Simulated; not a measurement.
# SbBr, PBE: a self-consistent calculation at fixed positions

Program: an electronic-structure code (development build), plane waves with its own PAW datasets. The cell is a known structure type with other elements put in, then strained and with its atoms displaced. It was generated, and needn't be a real material.

## Input

Lengths are in Å, energies in eV and positions fractional. Keys for the starting density, mixing and convergence are left out.

```yaml
crystal:
  lattice:
    - [-0.038698, 3.094261, 3.089568]
    - [3.009799, -0.011034, 3.061904]
    - [3.010929, 3.067726, -0.012164]
  atoms:
    - { symbol: Sb, position: [0.056174, 0.942748, 0.027218] }
    - { symbol: Br, position: [0.553982, 0.526916, 0.564143] }
kpoints:
  mp_grid: { grid: [5, 5, 5], shift: [0.0, 0.0, 0.0] }
magnetization:
  spin_polarized: false
scf:
  occupations: { method: fermi_dirac }
  lower_state_search: "off"
hamiltonian:
  pseudopotentials: { kind: paw }
  xc: pbe
basis:
  ecutwfc: 420
```

## Result

- Free energy: -9266.5470 eV per cell, -4633.2735 eV per atom (its zero depends on the PAW datasets)
- Energy extrapolated to zero smearing: -9266.5175 eV per cell
- Valence electrons: 22
- k-points at the start of the run: 63
- Spin: not polarised

Electrons near each atom are the smooth valence density's integral over a sphere (radii in Å: Sb 1.40, Br 1.40). The spheres may overlap, only waves up to 11 Å⁻¹ are summed, and the values aren't ionic charges.

| Atom | Electrons |
|---|---|
| Sb 1 | 12.93 |
| Br 2 | 6.04 |

Long-wave Fourier components of the smooth valence density, as its integral over the cell times exp(-iG·r), in electrons:

| h k l | d, Å | Re | Im |
|---|---|---|---|
| 1 0 0 | 3.576 | 5.97 | -2.26 |
| 0 0 1 | 3.535 | 6.50 | -0.28 |
| 0 1 0 | 3.533 | 5.75 | 4.10 |
| 1 1 1 | 3.516 | 7.55 | 1.20 |
| 1 0 1 | 3.086 | 9.95 | -6.49 |
| 1 1 0 | 3.082 | 11.6 | -1.38 |
| 0 1 1 | 3.029 | 11.2 | 0.09 |
| 2 1 1 | 2.186 | 5.99 | -4.30 |
| 0 1 -1 | 2.175 | 6.68 | 3.53 |
| 1 -1 0 | 2.175 | 6.04 | -4.42 |
| 1 0 -1 | 2.175 | 7.56 | -1.09 |
| 1 1 2 | 2.149 | 6.28 | -3.15 |
| 1 2 1 | 2.146 | 6.73 | 0.28 |
| 2 0 1 | 1.869 | 3.21 | -3.71 |

This state isn't known to be the ground state.
